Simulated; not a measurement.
# Si2Rb6P4, PBE: a self-consistent calculation at fixed positions

Program: an electronic-structure code (development build), plane waves with its own PAW datasets. The cell is a known structure type with other elements put in, then strained and with its atoms displaced. It was generated, and needn't be a real material.

## Input

Lengths are in Å, energies in eV and positions fractional. Keys for the starting density, mixing and convergence are left out.

```yaml
crystal:
  lattice:
    - [4.779814, 4.545779, 0.074631]
    - [4.827165, -4.594689, 0.012382]
    - [3.247998, -0.076436, -9.102512]
  atoms:
    - { symbol: Si, position: [0.214969, 0.763873, 0.745571] }
    - { symbol: Si, position: [0.782516, 0.219964, 0.24915] }
    - { symbol: Rb, position: [0.164287, 0.860131, 0.244398] }
    - { symbol: Rb, position: [0.842614, 0.177677, 0.74268] }
    - { symbol: P, position: [0.095877, 0.654942, 0.643428] }
    - { symbol: P, position: [0.353757, 0.90377, 0.857829] }
    - { symbol: P, position: [0.899587, 0.322219, 0.361979] }
    - { symbol: P, position: [0.65832, 0.084342, 0.154802] }
    - { symbol: Rb, position: [0.323854, 0.242733, 0.485897] }
    - { symbol: Rb, position: [0.73793, 0.644113, 0.015335] }
    - { symbol: Rb, position: [0.648055, 0.762932, 0.51443] }
    - { symbol: Rb, position: [0.236052, 0.352157, 0.985782] }
kpoints:
  mp_grid: { grid: [3, 3, 2], shift: [0.0, 0.5, 0.0] }
magnetization:
  spin_polarized: false
scf:
  occupations: { method: fermi_dirac, width: 0.1379 }
  lower_state_search: "off"
hamiltonian:
  pseudopotentials: { kind: paw }
  xc: pbe
basis:
  ecutwfc: 420
```

## Result

- Free energy: -23894.0856 eV per cell, -1991.1738 eV per atom (its zero depends on the PAW datasets)
- Energy extrapolated to zero smearing: -23893.9282 eV per cell
- Valence electrons: 82
- k-points at the start of the run: 10
- Spin: not polarised

Electrons near each atom are the smooth valence density's integral over a sphere (radii in Å: Si 1.40, Rb 1.40, P 1.39). The spheres may overlap, only waves up to 11 Å⁻¹ are summed, and the values aren't ionic charges.

| Atom | Electrons |
|---|---|
| Si 1 | 4.51 |
| Si 2 | 4.79 |
| Rb 3 | 7.46 |
| Rb 4 | 7.46 |
| P 5 | 5.00 |
| P 6 | 4.62 |
| P 7 | 4.94 |
| P 8 | 4.90 |
| Rb 9 | 7.48 |
| Rb 10 | 7.48 |
| Rb 11 | 7.48 |
| Rb 12 | 7.48 |

Long-wave Fourier components of the smooth valence density, as its integral over the cell times exp(-iG·r), in electrons:

| h k l | d, Å | Re | Im |
|---|---|---|---|
| 0 0 1 | 9.131 | -0.52 | -0.16 |
| 0 1 0 | 6.457 | 3.62 | -1.04 |
| 1 0 0 | 6.424 | 3.46 | -0.55 |
| 0 1 1 | 6.003 | -5.99 | -1.46 |
| 1 0 1 | 5.908 | 3.37 | 0.34 |
| 1 0 -1 | 4.778 | -1.64 | -0.26 |
| 0 1 -1 | 4.756 | -0.34 | 2.83 |
| 1 1 1 | 4.728 | -0.10 | -0.81 |
| 1 -1 0 | 4.570 | -2.38 | 2.29 |
| 0 0 2 | 4.566 | 3.80 | -1.05 |
| 1 1 0 | 4.539 | -3.35 | -3.04 |
| 0 1 2 | 4.244 | -8.17 | 0.55 |
| 1 0 2 | 4.187 | -7.59 | -1.21 |
| 1 -1 -1 | 4.109 | 6.18 | 0.52 |

This state isn't known to be the ground state.
